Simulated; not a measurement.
# TiNaS2, PBE: a self-consistent calculation at fixed positions

Program: an electronic-structure code (development build), plane waves with its own PAW datasets. The cell matches entry 1538532 of the Crystallography Open Database, at 1.045 times its volume per atom.

## Input

Lengths are in Å, energies in eV and positions fractional. Keys for the starting density, mixing and convergence are left out.

```yaml
crystal:
  lattice:
    - [1.760033, 3.048465, 0.0]
    - [-1.760033, 3.048465, 0.0]
    - [-1.760033, 1.016152, 6.960985]
  atoms:
    - { symbol: Ti, position: [0.0, 0.0, 0.0] }
    - { symbol: Na, position: [0.5, 0.0, 0.5] }
    - { symbol: S, position: [0.274, 0.452, 0.822] }
    - { symbol: S, position: [0.726, 0.548, 0.178] }
kpoints:
  mp_grid: { grid: [6, 6, 3], shift: [0.0, 0.5, 0.0] }
magnetization:
  spin_polarized: false
scf:
  occupations: { method: fermi_dirac }
  lower_state_search: "off"
hamiltonian:
  pseudopotentials: { kind: paw }
  xc: pbe
basis:
  ecutwfc: 420
```

## Result

- Free energy: -5795.1371 eV per cell, -1448.7843 eV per atom (its zero depends on the PAW datasets)
- Energy extrapolated to zero smearing: -5795.0875 eV per cell
- Valence electrons: 33
- k-points at the start of the run: 33
- Spin: not polarised

Electrons near each atom are the smooth valence density's integral over a sphere (radii in Å: Ti 1.40, Na 1.40, S 1.32). The spheres may overlap, only waves up to 11 Å⁻¹ are summed, and the values aren't ionic charges.

| Atom | Electrons |
|---|---|
| Ti 1 | 11.29 |
| Na 2 | 8.21 |
| S 3 | 5.54 |
| S 4 | 5.54 |

Long-wave Fourier components of the smooth valence density, as its integral over the cell times exp(-iG·r), in electrons:

| h k l | d, Å | Re | Im |
|---|---|---|---|
| 0 0 1 | 6.961 | 7.00 | 0.00 |
| 0 0 2 | 3.481 | 10.9 | 0.00 |
| 0 1 1 | 3.017 | -0.15 | 0.00 |
| 1 0 0 | 3.017 | -0.15 | 0.00 |
| 1 1 0 | 3.017 | -0.15 | 0.00 |
| 0 1 0 | 2.926 | 8.82 | 0.00 |
| 1 0 -1 | 2.926 | 8.83 | 0.00 |
| 1 1 1 | 2.926 | 8.83 | 0.00 |
| 0 1 2 | 2.632 | 16.2 | 0.00 |
| 1 1 -1 | 2.632 | 16.2 | 0.00 |
| 1 0 1 | 2.632 | 16.2 | 0.00 |
| 0 1 -1 | 2.462 | -2.35 | 0.00 |
| 1 0 -2 | 2.462 | -2.34 | 0.00 |
| 1 1 2 | 2.462 | -2.34 | 0.00 |

This state isn't known to be the ground state.
